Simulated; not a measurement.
# Mo6NaSe8, a composed functional: a self-consistent calculation at fixed positions

Program: an electronic-structure code (development build), plane waves with its own PAW datasets. The cell is strained, with displaced atoms. It was generated, and needn't be a real material.

## Input

Lengths are in Å, energies in eV and positions fractional. Keys for the starting density, mixing and convergence are left out.

```yaml
crystal:
  lattice:
    - [4.749457, 2.654741, 3.811863]
    - [-4.77328, 2.662246, 3.835749]
    - [-0.005412, -5.404224, 3.88553]
  atoms:
    - { symbol: Mo, position: [0.417438, 0.563205, 0.218017] }
    - { symbol: Mo, position: [0.242049, 0.409664, 0.559883] }
    - { symbol: Mo, position: [0.56225, 0.232306, 0.412446] }
    - { symbol: Mo, position: [0.584869, 0.424158, 0.758596] }
    - { symbol: Mo, position: [0.774218, 0.58772, 0.40942] }
    - { symbol: Mo, position: [0.428269, 0.774283, 0.580784] }
    - { symbol: Na, position: [0.003361, 0.002198, 0.008408] }
    - { symbol: Se, position: [0.757887, 0.348235, 0.132303] }
    - { symbol: Se, position: [0.105573, 0.73376, 0.370252] }
    - { symbol: Se, position: [0.366104, 0.113381, 0.76115] }
    - { symbol: Se, position: [0.259601, 0.633855, 0.873072] }
    - { symbol: Se, position: [0.886737, 0.253761, 0.620156] }
    - { symbol: Se, position: [0.641587, 0.881926, 0.242568] }
    - { symbol: Se, position: [0.245495, 0.224464, 0.225503] }
    - { symbol: Se, position: [0.77523, 0.769916, 0.781903] }
kpoints:
  mp_grid: { grid: [3, 3, 3], shift: [0.0, 0.0, 0.5] }
magnetization:
  spin_polarized: false
scf:
  occupations: { method: methfessel_paxton, width: 0.0672 }
  lower_state_search: "off"
hamiltonian:
  pseudopotentials: { kind: paw }
  xc:
    exchange: { pbe: { weight: 1.0, kappa: 1.19, mu: 0.1551 } }
    correlation: pbe
basis:
  ecutwfc: 420
```

## Result

- Free energy: -74471.2620 eV per cell, -4964.7508 eV per atom (its zero depends on the PAW datasets)
- Energy extrapolated to zero smearing: -74471.2607 eV per cell
- Valence electrons: 221
- k-points at the start of the run: 14
- Spin: not polarised

Electrons near each atom are the smooth valence density's integral over a sphere (radii in Å: Mo 1.40, Na 1.40, Se 1.40). The spheres may overlap, only waves up to 11 Å⁻¹ are summed, and the values aren't ionic charges.

| Atom | Electrons |
|---|---|
| Mo 1 | 12.87 |
| Mo 2 | 12.97 |
| Mo 3 | 13.04 |
| Mo 4 | 12.85 |
| Mo 5 | 12.94 |
| Mo 6 | 12.80 |
| Na 7 | 8.39 |
| Se 8 | 15.29 |
| Se 9 | 15.27 |
| Se 10 | 15.21 |
| Se 11 | 15.26 |
| Se 12 | 15.20 |
| Se 13 | 15.23 |
| Se 14 | 15.25 |
| Se 15 | 15.02 |

Long-wave Fourier components of the smooth valence density, as its integral over the cell times exp(-iG·r), in electrons:

| h k l | d, Å | Re | Im |
|---|---|---|---|
| 0 1 0 | 6.675 | -25.5 | -1.96 |
| 0 0 1 | 6.655 | -25.2 | -3.84 |
| 1 0 0 | 6.641 | -26.6 | 0.04 |
| 1 -1 0 | 4.761 | 6.65 | -1.41 |
| 0 1 1 | 4.742 | 9.15 | 3.07 |
| 1 0 1 | 4.725 | 10.1 | -1.21 |
| 0 1 -1 | 4.684 | 11.9 | 0.17 |
| 1 0 -1 | 4.677 | 0.20 | 1.27 |
| 1 1 0 | 4.657 | 6.05 | 3.58 |
| 1 -1 -1 | 3.875 | 13.8 | 1.95 |
| 1 -1 1 | 3.869 | 11.7 | 1.01 |
| 1 1 1 | 3.844 | 17.1 | 1.05 |
| 1 1 -1 | 3.787 | 7.50 | -2.58 |
| 0 2 0 | 3.337 | -38.7 | -1.59 |

This state isn't known to be the ground state.
